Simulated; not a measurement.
# Sr, r2SCAN: a self-consistent calculation at fixed positions

Program: an electronic-structure code (development build), plane waves with its own PAW datasets. The cell is a known structure type with other elements put in, at an estimated volume. It was generated, and needn't be a real material.

## Input

Lengths are in Å, energies in eV and positions fractional. Keys for the starting density, mixing and convergence are left out.

```yaml
crystal:
  lattice:
    - [-2.482784, 2.482784, 2.482784]
    - [2.482784, -2.482784, 2.482784]
    - [2.482784, 2.482784, -2.482784]
  atoms:
    - { symbol: Sr, position: [0.0, 0.0, 0.0] }
kpoints:
  mp_grid: { grid: [5, 5, 5], shift: [0.5, 0.5, 0.5] }
magnetization:
  spin_polarized: false
scf:
  occupations: { method: fermi_dirac }
  lower_state_search: "off"
hamiltonian:
  pseudopotentials: { kind: paw }
  xc: r2scan
basis:
  ecutwfc: 500
```

## Result

- Free energy: -3555.1227 eV per cell, -3555.1227 eV per atom (its zero depends on the PAW datasets)
- Energy extrapolated to zero smearing: -3555.0952 eV per cell
- Valence electrons: 10
- k-points at the start of the run: 10
- Spin: not polarised

Electrons near each atom are the smooth valence density's integral over a sphere (radii in Å: Sr 1.40). The spheres may overlap, only waves up to 11 Å⁻¹ are summed, and the values aren't ionic charges.

| Atom | Electrons |
|---|---|
| Sr 1 | 7.91 |

Long-wave Fourier components of the smooth valence density, as its integral over the cell times exp(-iG·r), in electrons:

| h k l | d, Å | Re | Im |
|---|---|---|---|
| 0 0 1 | 3.511 | 5.33 | 0.00 |
| 0 1 0 | 3.511 | 5.33 | 0.00 |
| 0 1 -1 | 3.511 | 5.33 | 0.00 |
| 1 0 0 | 3.511 | 5.33 | 0.00 |
| 1 0 -1 | 3.511 | 5.33 | 0.00 |
| 1 -1 0 | 3.511 | 5.33 | 0.00 |
| 1 1 -1 | 2.483 | 3.66 | 0.00 |
| 1 -1 1 | 2.483 | 3.66 | 0.00 |
| 1 -1 -1 | 2.483 | 3.66 | 0.00 |
| 0 1 1 | 2.027 | 2.45 | 0.00 |
| 0 1 -2 | 2.027 | 2.45 | 0.00 |
| 1 0 1 | 2.027 | 2.45 | 0.00 |
| 1 0 -2 | 2.027 | 2.45 | 0.00 |
| 1 -2 0 | 2.027 | 2.45 | 0.00 |

This state isn't known to be the ground state.
